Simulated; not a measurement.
# Ba4Pd4B4, a composed functional: a self-consistent calculation at fixed positions

Program: an electronic-structure code (development build), plane waves with its own PAW datasets. The cell is a known structure type with other elements put in, at an estimated volume. It was generated, and needn't be a real material.

## Input

Lengths are in Å, energies in eV and positions fractional. Keys for the starting density, mixing and convergence are left out.

```yaml
crystal:
  lattice:
    - [6.902166, 0.0, 0.0]
    - [0.0, 3.936239, 0.0]
    - [0.0, 0.0, 8.009348]
  atoms:
    - { symbol: Ba, position: [0.021, 0.25, 0.18] }
    - { symbol: Ba, position: [0.479, 0.75, 0.68] }
    - { symbol: Ba, position: [0.521, 0.25, 0.32] }
    - { symbol: Ba, position: [0.979, 0.75, 0.82] }
    - { symbol: Pd, position: [0.142, 0.25, 0.561] }
    - { symbol: Pd, position: [0.358, 0.75, 0.061] }
    - { symbol: Pd, position: [0.642, 0.25, 0.939] }
    - { symbol: Pd, position: [0.858, 0.75, 0.439] }
    - { symbol: B, position: [0.765, 0.25, 0.623] }
    - { symbol: B, position: [0.735, 0.75, 0.123] }
    - { symbol: B, position: [0.265, 0.25, 0.877] }
    - { symbol: B, position: [0.235, 0.75, 0.377] }
kpoints:
  mp_grid: { grid: [3, 5, 3], shift: [0.0, 0.5, 0.5] }
magnetization:
  spin_polarized: false
scf:
  occupations: { method: cold, width: 0.0278 }
  lower_state_search: "off"
hamiltonian:
  pseudopotentials: { kind: paw }
  xc: { exchange: b88, correlation: lda }
basis:
  ecutwfc: 420
```

## Result

- Free energy: -52954.1349 eV per cell, -4412.8446 eV per atom (its zero depends on the PAW datasets)
- Energy extrapolated to zero smearing: -52954.1346 eV per cell
- Valence electrons: 124
- k-points at the start of the run: 12
- Spin: not polarised

Electrons near each atom are the smooth valence density's integral over a sphere (radii in Å: Ba 1.40, Pd 1.40, B 1.15). The spheres may overlap, only waves up to 11 Å⁻¹ are summed, and the values aren't ionic charges.

| Atom | Electrons |
|---|---|
| Ba 1 | 7.61 |
| Ba 2 | 7.61 |
| Ba 3 | 7.61 |
| Ba 4 | 7.61 |
| Pd 5 | 17.33 |
| Pd 6 | 17.33 |
| Pd 7 | 17.33 |
| Pd 8 | 17.33 |
| B 9 | 2.46 |
| B 10 | 2.46 |
| B 11 | 2.46 |
| B 12 | 2.46 |

Long-wave Fourier components of the smooth valence density, as its integral over the cell times exp(-iG·r), in electrons:

| h k l | d, Å | Re | Im |
|---|---|---|---|
| 1 0 1 | 5.229 | -25.2 | 0.00 |
| 1 0 -1 | 5.229 | -25.2 | 0.00 |
| 0 0 2 | 4.005 | 27.0 | 0.00 |
| 0 1 1 | 3.533 | 8.20 | 0.00 |
| 0 1 -1 | 3.533 | -8.20 | 0.00 |
| 1 0 2 | 3.464 | -23.0 | 0.00 |
| 1 0 -2 | 3.464 | 23.0 | 0.00 |
| 2 0 0 | 3.451 | -0.94 | 0.00 |
| 2 0 1 | 3.169 | 13.5 | 0.00 |
| 2 0 -1 | 3.169 | -13.5 | 0.00 |
| 1 1 1 | 3.145 | 30.0 | 0.00 |
| 1 1 -1 | 3.145 | 30.0 | 0.00 |
| 1 -1 1 | 3.145 | -30.0 | 0.00 |
| 1 -1 -1 | 3.145 | -30.0 | 0.00 |

This state isn't known to be the ground state.
